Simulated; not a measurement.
# Rh2NaCr, a composed functional: a self-consistent calculation at fixed positions

Program: an electronic-structure code (development build), plane waves with its own PAW datasets. The cell is a known structure type with other elements put in, then strained and with its atoms displaced. It was generated, and needn't be a real material.

## Input

Lengths are in Å, energies in eV and positions fractional. Keys for the starting density, mixing and convergence are left out.

```yaml
crystal:
  lattice:
    - [3.289758, -0.007568, -0.027721]
    - [-1.651433, 2.803675, -0.02764]
    - [-1.698583, 0.848021, 5.921431]
  atoms:
    - { symbol: Rh, position: [0.258553, 0.730728, 0.790319] }
    - { symbol: Rh, position: [0.745885, 0.264378, 0.208202] }
    - { symbol: Na, position: [0.502741, 0.490236, 0.490602] }
    - { symbol: Cr, position: [0.99124, 0.991893, 0.0095] }
kpoints:
  mp_grid: { grid: [4, 5, 2], shift: [0, 0, 0] }
magnetization:
  spin_polarized: false
scf:
  occupations: { method: fermi_dirac, width: 0.1435 }
hamiltonian:
  pseudopotentials: { kind: paw }
  xc: { exchange: pbe, correlation: pbe, exx: { coeff: 0.173 } }
basis:
  ecutwfc: 420
```

## Result

The hybrid ran on the mesh above. Its free energy and density were then corrected to a 6×6×3 mesh, by adding the change that a PBE run showed between the two meshes.

- Free energy: -17667.2142 eV per cell, -4416.8035 eV per atom (its zero depends on the PAW datasets)
- Valence electrons: 57
- k-points at the start of the run: 22
- Spin: not polarised

Electrons near each atom are the smooth valence density's integral over a sphere (radii in Å: Rh 1.40, Na 1.40, Cr 1.40). The spheres may overlap, only waves up to 11 Å⁻¹ are summed, and the values aren't ionic charges.

| Atom | Electrons |
|---|---|
| Rh 1 | 16.61 |
| Rh 2 | 16.78 |
| Na 3 | 8.93 |
| Cr 4 | 14.75 |

Long-wave Fourier components of the smooth valence density, as its integral over the cell times exp(-iG·r), in electrons:

| h k l | d, Å | Re | Im |
|---|---|---|---|
| 0 0 1 | 5.919 | 12.0 | -1.17 |
| 0 0 2 | 2.959 | -2.65 | -0.50 |
| 1 -1 -1 | 2.806 | 0.27 | 1.52 |
| 1 0 0 | 2.782 | 1.66 | 0.61 |
| 0 1 0 | 2.778 | 0.35 | 0.02 |
| 1 0 -1 | 2.720 | -4.19 | 0.89 |
| 1 -1 0 | 2.707 | -4.35 | 0.11 |
| 0 1 1 | 2.647 | -4.14 | 0.30 |
| 0 1 -1 | 2.400 | 29.8 | 1.05 |
| 1 -1 -2 | 2.393 | 29.5 | -0.81 |
| 1 0 1 | 2.354 | 29.6 | 0.05 |
| 1 0 -2 | 2.246 | -5.76 | 2.24 |
| 1 -1 1 | 2.219 | -4.61 | -0.15 |
| 0 1 2 | 2.167 | -4.51 | -1.65 |

This state isn't known to be the ground state.
